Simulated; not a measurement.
# CdSe4O10, PBE: a self-consistent calculation at fixed positions

Program: an electronic-structure code (development build), plane waves with its own PAW datasets. The cell is a crystal's, with a point defect. It was generated, and needn't be a real material.

## Input

Lengths are in Å, energies in eV and positions fractional. Keys for the starting density, mixing and convergence are left out.

```yaml
crystal:
  lattice:
    - [3.96925, 5.596907, 0.001086]
    - [3.97084, -5.598034, -0.001134]
    - [2.922557, -0.001444, -5.190812]
  atoms:
    - { symbol: Cd, position: [0.586724, 0.413165, 0.744745] }
    - { symbol: Se, position: [0.285336, 0.001191, 0.380522] }
    - { symbol: Se, position: [0.993086, 0.72144, 0.105497] }
    - { symbol: Se, position: [0.715252, 0.994344, 0.611349] }
    - { symbol: Se, position: [0.996406, 0.282575, 0.885597] }
    - { symbol: O, position: [0.480365, 0.926074, 0.265782] }
    - { symbol: O, position: [0.090746, 0.531524, 0.214577] }
    - { symbol: O, position: [0.520657, 0.070911, 0.734968] }
    - { symbol: O, position: [0.912963, 0.472706, 0.788348] }
    - { symbol: O, position: [0.416536, 0.273881, 0.177749] }
    - { symbol: O, position: [0.72203, 0.598225, 0.309596] }
    - { symbol: O, position: [0.586573, 0.727929, 0.812762] }
    - { symbol: O, position: [0.274549, 0.405911, 0.681419] }
    - { symbol: O, position: [0.080915, 0.914851, 0.252134] }
    - { symbol: O, position: [0.917232, 0.083892, 0.739863] }
kpoints:
  mp_grid: { grid: [3, 3, 4], shift: [0.0, 0.0, 0.0] }
magnetization:
  spin_polarized: false
scf:
  occupations: { method: cold, width: 0.2178 }
  lower_state_search: "off"
hamiltonian:
  pseudopotentials: { kind: paw }
  xc: pbe
total_charge: -2
basis:
  ecutwfc: 420
```

## Result

- Free energy: -35778.7641 eV per cell, -2385.2509 eV per atom (its zero depends on the PAW datasets)
- Energy extrapolated to zero smearing: -35778.7641 eV per cell
- Valence electrons: 146
- k-points at the start of the run: 19
- Spin: not polarised

Electrons near each atom are the smooth valence density's integral over a sphere (radii in Å: Cd 1.40, Se 1.40, O 0.95). The spheres may overlap, only waves up to 11 Å⁻¹ are summed, and the values aren't ionic charges.

| Atom | Electrons |
|---|---|
| Cd 1 | 18.75 |
| Se 2 | 17.01 |
| Se 3 | 16.67 |
| Se 4 | 17.07 |
| Se 5 | 16.82 |
| O 6 | 5.79 |
| O 7 | 5.68 |
| O 8 | 5.82 |
| O 9 | 5.86 |
| O 10 | 5.80 |
| O 11 | 5.79 |
| O 12 | 5.82 |
| O 13 | 5.74 |
| O 14 | 5.82 |
| O 15 | 5.81 |

Long-wave Fourier components of the smooth valence density, as its integral over the cell times exp(-iG·r), in electrons:

| h k l | d, Å | Re | Im |
|---|---|---|---|
| 0 1 0 | 5.886 | 5.23 | -8.21 |
| 1 0 0 | 5.885 | 3.17 | 10.0 |
| 1 -1 0 | 5.598 | -2.94 | -15.2 |
| 0 0 1 | 5.191 | 1.30 | 16.9 |
| 0 1 1 | 5.087 | 8.82 | -14.6 |
| 1 0 1 | 5.085 | -8.32 | -13.6 |
| 1 1 1 | 3.892 | -0.18 | 15.3 |
| 1 -1 -1 | 3.807 | 31.0 | -7.79 |
| 1 -1 1 | 3.805 | -34.1 | 5.15 |
| 1 1 0 | 3.459 | -8.77 | 0.17 |
| 1 -2 0 | 3.284 | -24.1 | 13.0 |
| 2 -1 0 | 3.284 | -22.8 | 14.4 |
| 1 0 -1 | 3.274 | 48.9 | 11.4 |
| 0 1 -1 | 3.274 | -48.2 | 13.0 |

This state isn't known to be the ground state.
